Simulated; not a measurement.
# C2S3, a composed functional: a self-consistent calculation at fixed positions

Program: an electronic-structure code (development build), plane waves with its own PAW datasets. The cell is a crystal's, with a point defect. It was generated, and needn't be a real material.

## Input

Lengths are in Å, energies in eV and positions fractional. Keys for the starting density, mixing and convergence are left out.

```yaml
crystal:
  lattice:
    - [3.098875, 2.705856, -0.041848]
    - [3.251684, -2.880866, -0.062171]
    - [0.145835, -0.032633, -9.288104]
  atoms:
    - { symbol: C, position: [0.006973, 0.998339, 0.495676] }
    - { symbol: C, position: [0.489048, 0.500869, 0.995559] }
    - { symbol: S, position: [0.21592, 0.790265, 0.875376] }
    - { symbol: S, position: [0.267236, 0.694097, 0.363012] }
    - { symbol: S, position: [0.810564, 0.214788, 0.133022] }
kpoints:
  mp_grid: { grid: [5, 4, 2], shift: [0.0, 0.5, 0.0] }
magnetization:
  spin_polarized: false
scf:
  occupations: { method: fermi_dirac }
  lower_state_search: "off"
hamiltonian:
  pseudopotentials: { kind: paw }
  xc: { exchange: r2scan, correlation: pbe }
basis:
  ecutwfc: 500
```

## Result

- Free energy: -3208.2211 eV per cell, -641.6442 eV per atom (its zero depends on the PAW datasets)
- Energy extrapolated to zero smearing: -3208.2200 eV per cell
- Valence electrons: 26
- k-points at the start of the run: 20
- Spin: not polarised

Electrons near each atom are the smooth valence density's integral over a sphere (radii in Å: C 1.06, S 1.32). The spheres may overlap, only waves up to 11 Å⁻¹ are summed, and the values aren't ionic charges.

| Atom | Electrons |
|---|---|
| C 1 | 2.97 |
| C 2 | 3.14 |
| S 3 | 5.03 |
| S 4 | 4.98 |
| S 5 | 4.89 |

Long-wave Fourier components of the smooth valence density, as its integral over the cell times exp(-iG·r), in electrons:

| h k l | d, Å | Re | Im |
|---|---|---|---|
| 0 0 1 | 9.284 | 3.99 | -4.38 |
| 0 0 2 | 4.642 | 5.06 | 4.41 |
| 0 1 0 | 4.308 | 0.41 | 3.70 |
| 1 0 0 | 4.080 | 1.70 | -4.12 |
| 0 1 1 | 3.947 | -5.85 | -1.32 |
| 0 1 -1 | 3.869 | -0.91 | -2.82 |
| 1 0 1 | 3.758 | -1.40 | 1.59 |
| 1 0 -1 | 3.713 | -5.65 | 2.22 |
| 0 1 2 | 3.200 | -7.88 | -0.93 |
| 1 1 0 | 3.171 | 12.3 | 0.20 |
| 0 1 -2 | 3.117 | 7.99 | 0.76 |
| 0 0 3 | 3.095 | -1.70 | -1.07 |
| 1 0 2 | 3.090 | 7.82 | -0.87 |
| 1 0 -2 | 3.040 | -7.35 | 0.55 |

This state isn't known to be the ground state.
